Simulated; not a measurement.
# CaF6Pd, RPBE with spin-orbit coupling: a self-consistent calculation at fixed positions

Program: an electronic-structure code (development build), plane waves with its own PAW datasets. The cell is strained, with displaced atoms. It was generated, and needn't be a real material.

## Input

Lengths are in Å, energies in eV and positions fractional. Keys for the starting density, mixing and convergence are left out.

```yaml
crystal:
  lattice:
    - [2.630195, 4.497397, -0.062532]
    - [-2.614881, 4.488556, -0.033159]
    - [-2.647509, 1.441465, 4.851673]
  atoms:
    - { symbol: Ca, position: [0.484606, 0.011785, 0.49358] }
    - { symbol: F, position: [0.265743, 0.864808, 0.78631] }
    - { symbol: F, position: [0.907467, 0.458985, 0.779708] }
    - { symbol: F, position: [0.625689, 0.112411, 0.803054] }
    - { symbol: F, position: [0.749728, 0.153319, 0.230385] }
    - { symbol: F, position: [0.093289, 0.551373, 0.215557] }
    - { symbol: F, position: [0.386553, 0.878817, 0.225103] }
    - { symbol: Pd, position: [0.977154, 0.029034, 0.009525], spin: 1, spin_axis: [-0.46351, 0.25236, 0.8494] }
kpoints:
  mp_grid: { grid: [4, 5, 4], shift: [0.0, 0.0, 0.5] }
magnetization:
  noncollinear: true
  spin_orbit: true
scf:
  occupations: { method: fermi_dirac }
hamiltonian:
  pseudopotentials: { kind: paw_fr }
  xc: rpbe
basis:
  ecutwfc: 420
```

## Result

- Free energy: -13667.4349 eV per cell, -1708.4294 eV per atom (its zero depends on the PAW datasets)
- Energy extrapolated to zero smearing: -13667.4348 eV per cell
- Valence electrons: 70
- k-points at the start of the run: 80
- Spin: spinor wavefunctions, with every site's spin moment under 0.01 μB

Electrons near each atom are the smooth valence density's integral over a sphere (radii in Å: Ca 1.40, F 0.96, Pd 1.40). The spheres may overlap, only waves up to 11 Å⁻¹ are summed, and the values aren't ionic charges.

| Atom | Electrons |
|---|---|
| Ca 1 | 8.77 |
| F 2 | 6.68 |
| F 3 | 6.74 |
| F 4 | 6.71 |
| F 5 | 6.74 |
| F 6 | 6.71 |
| F 7 | 6.70 |
| Pd 8 | 17.99 |

Long-wave Fourier components of the smooth valence density, as its integral over the cell times exp(-iG·r), in electrons:

| h k l | d, Å | Re | Im |
|---|---|---|---|
| 0 0 1 | 4.852 | 15.0 | -1.52 |
| 1 1 0 | 4.318 | 7.08 | -1.44 |
| 0 1 1 | 4.318 | 9.57 | -2.79 |
| 1 0 0 | 4.306 | 7.33 | 1.58 |
| 1 0 -1 | 3.885 | 22.0 | 3.15 |
| 0 1 0 | 3.844 | 24.4 | -2.63 |
| 1 1 1 | 3.787 | 24.5 | -1.27 |
| 1 1 -1 | 2.857 | 11.5 | 1.66 |
| 0 1 2 | 2.834 | 13.7 | -1.25 |
| 1 0 1 | 2.811 | 13.5 | 1.69 |
| 1 -1 -1 | 2.622 | 0.21 | 3.89 |
| 2 1 0 | 2.604 | 0.85 | 3.08 |
| 1 2 1 | 2.597 | 0.03 | -1.94 |
| 1 0 -2 | 2.473 | 5.53 | 3.73 |

This state isn't known to be the ground state.
